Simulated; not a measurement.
# Ni4Cl4O12, PBE: a self-consistent calculation at fixed positions

Program: an electronic-structure code (development build), plane waves with its own PAW datasets. The cell is a known structure type with other elements put in, at an estimated volume. It was generated, and needn't be a real material.

## Input

Lengths are in Å, energies in eV and positions fractional. Keys for the starting density, mixing and convergence are left out.

```yaml
crystal:
  lattice:
    - [2.60872875, 4.51845746, 0.0]
    - [7.82618429, -4.51845746, 0.0]
    - [-2.60872777, 1.50615249, 5.58473098]
  atoms:
    - { symbol: Ni, position: [0.0, 0.0, 0.0], spin: 2.0 }
    - { symbol: Ni, position: [0.5, 0.5, 0.0], spin: 2.0 }
    - { symbol: Ni, position: [0.0, 0.5, 0.5], spin: -2.0 }
    - { symbol: Ni, position: [0.5, 0.0, 0.5], spin: -2.0 }
    - { symbol: Cl, position: [0.0, 0.25, 0.75] }
    - { symbol: Cl, position: [0.5, 0.75, 0.75] }
    - { symbol: Cl, position: [0.0, 0.75, 0.25] }
    - { symbol: Cl, position: [0.5, 0.25, 0.25] }
    - { symbol: O, position: [0.13805, 0.38805, 0.75] }
    - { symbol: O, position: [0.63805, 0.88805, 0.75] }
    - { symbol: O, position: [0.13805, 0.11195, 0.75] }
    - { symbol: O, position: [0.63805, 0.61195, 0.75] }
    - { symbol: O, position: [0.2239, 0.75, 0.75] }
    - { symbol: O, position: [0.7239, 0.25, 0.75] }
    - { symbol: O, position: [0.36195, 0.11195, 0.25] }
    - { symbol: O, position: [0.86195, 0.61195, 0.25] }
    - { symbol: O, position: [0.36195, 0.38805, 0.25] }
    - { symbol: O, position: [0.86195, 0.88805, 0.25] }
    - { symbol: O, position: [0.2761, 0.75, 0.25] }
    - { symbol: O, position: [0.7761, 0.25, 0.25] }
kpoints:
  mp_grid: { grid: [4, 3, 3], shift: [0.5, 0.5, 0.5] }
magnetization:
  spin_polarized: true
scf:
  occupations: { method: fermi_dirac, width: 0.0298 }
hamiltonian:
  pseudopotentials: { kind: paw }
  xc: pbe
total_charge: 2
basis:
  ecutwfc: 420
```

## Result

- Free energy: -34452.4500 eV per cell, -1722.6225 eV per atom (its zero depends on the PAW datasets)
- Energy extrapolated to zero smearing: -34452.4286 eV per cell
- Valence electrons: 170
- k-points at the start of the run: 18
- Spin: collinear
- Total spin moment of the cell: about 0.0 μB

Electrons near each atom are the smooth valence density's integral over a sphere (radii in Å: Ni 1.38, Cl 1.28, O 0.95). The spheres may overlap, only waves up to 11 Å⁻¹ are summed, and the values aren't ionic charges. The spin moments are the program's own, from other spheres that don't overlap.

| Atom | Electrons | Spin moment, μB |
|---|---|---|
| Ni 1 | 16.78 | 1.20 |
| Ni 2 | 16.78 | 1.20 |
| Ni 3 | 16.78 | -1.20 |
| Ni 4 | 16.78 | -1.20 |
| Cl 5 | 9.66 | 0.00 |
| Cl 6 | 9.66 | 0.00 |
| Cl 7 | 9.66 | 0.00 |
| Cl 8 | 9.66 | 0.00 |
| O 9 | 5.89 | 0.00 |
| O 10 | 5.89 | 0.00 |
| O 11 | 5.89 | 0.00 |
| O 12 | 5.89 | 0.00 |
| O 13 | 5.89 | 0.00 |
| O 14 | 5.89 | 0.00 |
| O 15 | 5.89 | 0.00 |
| O 16 | 5.89 | 0.00 |
| O 17 | 5.89 | 0.00 |
| O 18 | 5.89 | 0.00 |
| O 19 | 5.89 | 0.00 |
| O 20 | 5.89 | 0.00 |

Long-wave Fourier components of the smooth valence density, as its integral over the cell times exp(-iG·r), in electrons:

| h k l | d, Å | Re | Im |
|---|---|---|---|
| 1 -1 1 | 3.977 | 29.1 | 0.00 |
| 1 1 -1 | 3.977 | 29.1 | 0.00 |
| 0 2 0 | 3.977 | 29.1 | 0.00 |
| 1 -1 -1 | 3.072 | 79.4 | 0.00 |
| 1 1 1 | 3.072 | 79.4 | 0.00 |
| 0 2 -2 | 3.072 | 79.4 | 0.00 |
| 0 0 2 | 2.792 | -8.49 | 0.00 |
| 2 0 0 | 2.609 | 40.6 | 0.00 |
| 1 -3 1 | 2.609 | 40.6 | 0.00 |
| 1 3 -1 | 2.609 | 40.6 | 0.00 |
| 2 0 1 | 2.364 | 33.3 | 0.00 |
| 2 0 -1 | 2.364 | -33.3 | 0.00 |
| 1 -3 0 | 2.364 | 33.3 | 0.00 |
| 1 -3 2 | 2.364 | -33.3 | 0.00 |

This state isn't known to be the ground state.
